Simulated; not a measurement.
# Ni2Fe2As2, PBE +U: a self-consistent calculation at fixed positions

Program: an electronic-structure code (development build), plane waves with its own PAW datasets. The cell is a known structure type with other elements put in, at an estimated volume. It was generated, and needn't be a real material.

## Input

Lengths are in Å, energies in eV and positions fractional. Keys for the starting density, mixing and convergence are left out.

```yaml
crystal:
  lattice:
    - [3.5108217, 0.0, 0.0]
    - [0.0, 3.5108217, 0.0]
    - [0.0, 0.0, 6.08968987]
  atoms:
    - { symbol: Ni, position: [0.75, 0.25, 0.0], spin: 2.0 }
    - { symbol: Ni, position: [0.25, 0.75, 0.0], spin: -2.0 }
    - { symbol: Fe, position: [0.25, 0.25, 0.3604], spin: 4.0 }
    - { symbol: Fe, position: [0.75, 0.75, 0.6396], spin: -4.0 }
    - { symbol: As, position: [0.25, 0.25, 0.7508] }
    - { symbol: As, position: [0.75, 0.75, 0.2492] }
kpoints:
  mp_grid: { grid: [5, 5, 3], shift: [0.0, 0.0, 0.5] }
magnetization:
  spin_polarized: true
  magnetic_field: -18.82
scf:
  occupations: { method: gaussian, width: 0.0551 }
hamiltonian:
  pseudopotentials: { kind: paw }
  xc: pbe
  hubbard:
    projectors: all-electron-ortho-atomic
    sites: [{ species: Fe, l: d, u: 6.04, j: 0.76 }]
basis:
  ecutwfc: 420
```

## Result

- Free energy: -30347.8692 eV per cell, -5057.9782 eV per atom (its zero depends on the PAW datasets)
- Energy extrapolated to zero smearing: -30347.8653 eV per cell
- Valence electrons: 98
- k-points at the start of the run: 38 (the crystal's symmetry wasn't imposed)
- Spin: collinear
- Total spin moment of the cell: about -0.1 μB

Electrons near each atom are the smooth valence density's integral over a sphere (radii in Å: Ni 1.38, Fe 1.40, As 1.40). The spheres may overlap, only waves up to 11 Å⁻¹ are summed, and the values aren't ionic charges. The spin moments are the program's own, from other spheres that don't overlap.

| Atom | Electrons | Spin moment, μB |
|---|---|---|
| Ni 1 | 18.34 | -0.01 |
| Ni 2 | 18.34 | -0.01 |
| Fe 3 | 15.63 | 2.61 |
| Fe 4 | 15.63 | -2.61 |
| As 5 | 14.71 | 0.03 |
| As 6 | 14.71 | -0.03 |

Long-wave Fourier components of the smooth valence density, as the integral over the cell of the density times exp(-iG·r), in electrons:

| h k l | d, Å | Re | Im |
|---|---|---|---|
| 0 0 1 | 6.090 | 14.9 | 0.00 |
| 0 0 2 | 3.045 | 2.97 | 0.00 |
| 0 1 1 | 3.042 | 2.52 | 0.00 |
| 0 1 -1 | 3.042 | -2.52 | 0.00 |
| 1 0 1 | 3.042 | 2.52 | 0.00 |
| 1 0 -1 | 3.042 | -2.52 | 0.00 |
| 1 1 0 | 2.482 | -13.2 | 0.00 |
| 1 -1 0 | 2.482 | 13.2 | 0.00 |
| 0 1 2 | 2.300 | 19.0 | 0.00 |
| 0 1 -2 | 2.300 | -19.0 | 0.00 |
| 1 0 2 | 2.300 | 19.0 | 0.00 |
| 1 0 -2 | 2.300 | -19.0 | 0.00 |
| 1 1 1 | 2.299 | 35.4 | 0.00 |
| 1 1 -1 | 2.299 | 35.4 | 0.00 |

This state isn't known to be the ground state.
